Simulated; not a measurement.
# SrFeO2, r2SCAN: a self-consistent calculation at fixed positions

Program: an electronic-structure code (development build), plane waves with its own PAW datasets. The cell is a slab in vacuum. It was generated, and needn't be a real material.

## Input

Lengths are in Å, energies in eV and positions fractional. Keys for the starting density, mixing and convergence are left out.

```yaml
crystal:
  lattice:
    - [3.52144, 0.0, 0.0]
    - [0.165146, -4.086407, 0.0]
    - [0.0, 0.0, 15.739215]
  atoms:
    - { symbol: Sr, position: [0.5005, 0.48059, 0.199457] }
    - { symbol: Fe, position: [0.000447, 0.011241, 0.063428] }
    - { symbol: O, position: [0.998158, 0.488941, 0.068144] }
    - { symbol: O, position: [0.007719, 0.996891, 0.191424] }
kpoints:
  mp_grid: { grid: [5, 5, 1], shift: [0.5, 0.5, 0.0] }
magnetization:
  spin_polarized: true
scf:
  occupations: { method: fermi_dirac }
hamiltonian:
  pseudopotentials: { kind: paw }
  xc: r2scan
basis:
  ecutwfc: 500
```

## Result

- Free energy: -9179.3675 eV per cell, -2294.8419 eV per atom (its zero depends on the PAW datasets)
- Energy extrapolated to zero smearing: -9179.3600 eV per cell
- Valence electrons: 38
- k-points at the start of the run: 13
- Spin: collinear
- Total spin moment of the cell: about 4.0 μB

Electrons near each atom are the smooth valence density's integral over a sphere (radii in Å: Sr 1.40, Fe 1.40, O 0.95). The spheres may overlap, only waves up to 11 Å⁻¹ are summed, and the values aren't ionic charges. The spin moments are the program's own, from other spheres that don't overlap.

| Atom | Electrons | Spin moment, μB |
|---|---|---|
| Sr 1 | 8.00 | 0.00 |
| Fe 2 | 15.23 | 3.28 |
| O 3 | 5.61 | 0.14 |
| O 4 | 5.61 | 0.15 |

Long-wave Fourier components of the smooth valence density, as its integral over the cell times exp(-iG·r), in electrons:

| h k l | d, Å | Re | Im |
|---|---|---|---|
| 0 0 1 | 15.739 | 25.2 | -23.3 |
| 0 0 2 | 7.870 | 3.04 | -24.4 |
| 0 0 3 | 5.246 | -4.47 | -11.6 |
| 0 1 0 | 4.086 | 6.76 | -1.95 |
| 0 1 1 | 3.955 | 5.73 | -3.50 |
| 0 1 -1 | 3.955 | 7.94 | 0.74 |
| 0 0 4 | 3.935 | 1.34 | -6.80 |
| 0 1 2 | 3.627 | 4.56 | -5.46 |
| 0 1 -2 | 3.627 | 7.06 | 4.69 |
| 1 0 0 | 3.519 | 16.6 | -0.21 |
| 1 0 1 | 3.434 | 15.3 | -6.35 |
| 1 0 -1 | 3.434 | 15.7 | 6.22 |
| 0 1 3 | 3.224 | 1.90 | -7.03 |
| 0 1 -3 | 3.224 | 3.49 | 7.05 |

This state isn't known to be the ground state.
